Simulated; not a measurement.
# Bi2F9PbNb2, r2SCAN: a self-consistent calculation at fixed positions

Program: an electronic-structure code (development build), plane waves with its own PAW datasets. The cell is a known structure type with other elements put in, then strained and with its atoms displaced. It was generated, and needn't be a real material.

## Input

Lengths are in Å, energies in eV and positions fractional. Keys for the starting density, mixing and convergence are left out.

```yaml
crystal:
  lattice:
    - [-2.951976, 2.942167, 0.069793]
    - [2.51919, -0.10813, 13.243122]
    - [2.723728, 2.714374, -0.067308]
  atoms:
    - { symbol: Bi, position: [0.185137, 0.399617, 0.815799] }
    - { symbol: Bi, position: [0.799764, 0.606092, 0.224889] }
    - { symbol: F, position: [0.223058, 0.513912, 0.269963] }
    - { symbol: F, position: [0.505523, 0.992098, 0.487327] }
    - { symbol: Pb, position: [0.001856, 0.994545, 0.013076] }
    - { symbol: F, position: [0.107608, 0.166342, 0.447871] }
    - { symbol: F, position: [0.425407, 0.823662, 0.088486] }
    - { symbol: Nb, position: [0.364679, 0.822384, 0.611454] }
    - { symbol: Nb, position: [0.566543, 0.183426, 0.430714] }
    - { symbol: F, position: [0.301046, 0.647778, 0.735116] }
    - { symbol: F, position: [0.699018, 0.360012, 0.328199] }
    - { symbol: F, position: [0.928967, 0.831461, 0.563626] }
    - { symbol: F, position: [0.593796, 0.17818, 0.87758] }
    - { symbol: F, position: [0.782561, 0.492062, 0.74148] }
kpoints:
  mp_grid: { grid: [4, 2, 5], shift: [0.5, 0.5, 0.5] }
magnetization:
  spin_polarized: false
scf:
  occupations: { method: cold, width: 0.0718 }
  lower_state_search: "off"
hamiltonian:
  pseudopotentials: { kind: paw }
  xc: r2scan
basis:
  ecutwfc: 500
```

## Result

- Free energy: -53153.7981 eV per cell, -3796.6999 eV per atom (its zero depends on the PAW datasets)
- Energy extrapolated to zero smearing: -53153.7967 eV per cell
- Valence electrons: 133
- k-points at the start of the run: 20
- Spin: not polarised

Electrons near each atom are the smooth valence density's integral over a sphere (radii in Å: Bi 1.40, F 0.96, Pb 1.40, Nb 1.40). The spheres may overlap, only waves up to 11 Å⁻¹ are summed, and the values aren't ionic charges.

| Atom | Electrons |
|---|---|
| Bi 1 | 12.58 |
| Bi 2 | 12.56 |
| F 3 | 6.73 |
| F 4 | 6.69 |
| Pb 5 | 11.90 |
| F 6 | 6.80 |
| F 7 | 6.87 |
| Nb 8 | 11.89 |
| Nb 9 | 12.09 |
| F 10 | 6.68 |
| F 11 | 6.67 |
| F 12 | 6.83 |
| F 13 | 6.94 |
| F 14 | 6.74 |

Long-wave Fourier components of the smooth valence density, as its integral over the cell times exp(-iG·r), in electrons:

| h k l | d, Å | Re | Im |
|---|---|---|---|
| 0 1 0 | 13.300 | -1.48 | 1.50 |
| 0 2 0 | 6.650 | 6.55 | 1.40 |
| 0 3 0 | 4.433 | -18.9 | 2.33 |
| 1 0 0 | 4.137 | -4.98 | -3.28 |
| 1 -1 0 | 4.095 | -15.0 | -4.05 |
| 0 0 1 | 3.823 | -11.8 | 2.06 |
| 1 1 0 | 3.821 | 0.35 | 0.02 |
| 0 1 1 | 3.786 | -7.47 | 2.70 |
| 1 -2 0 | 3.722 | 6.15 | -0.32 |
| 0 1 -1 | 3.571 | -2.81 | 1.93 |
| 0 2 1 | 3.484 | 0.60 | -1.66 |
| 1 2 0 | 3.335 | 25.2 | 3.64 |
| 0 4 0 | 3.325 | -11.1 | 3.65 |
| 1 -3 0 | 3.227 | 21.1 | 5.60 |

This state isn't known to be the ground state.
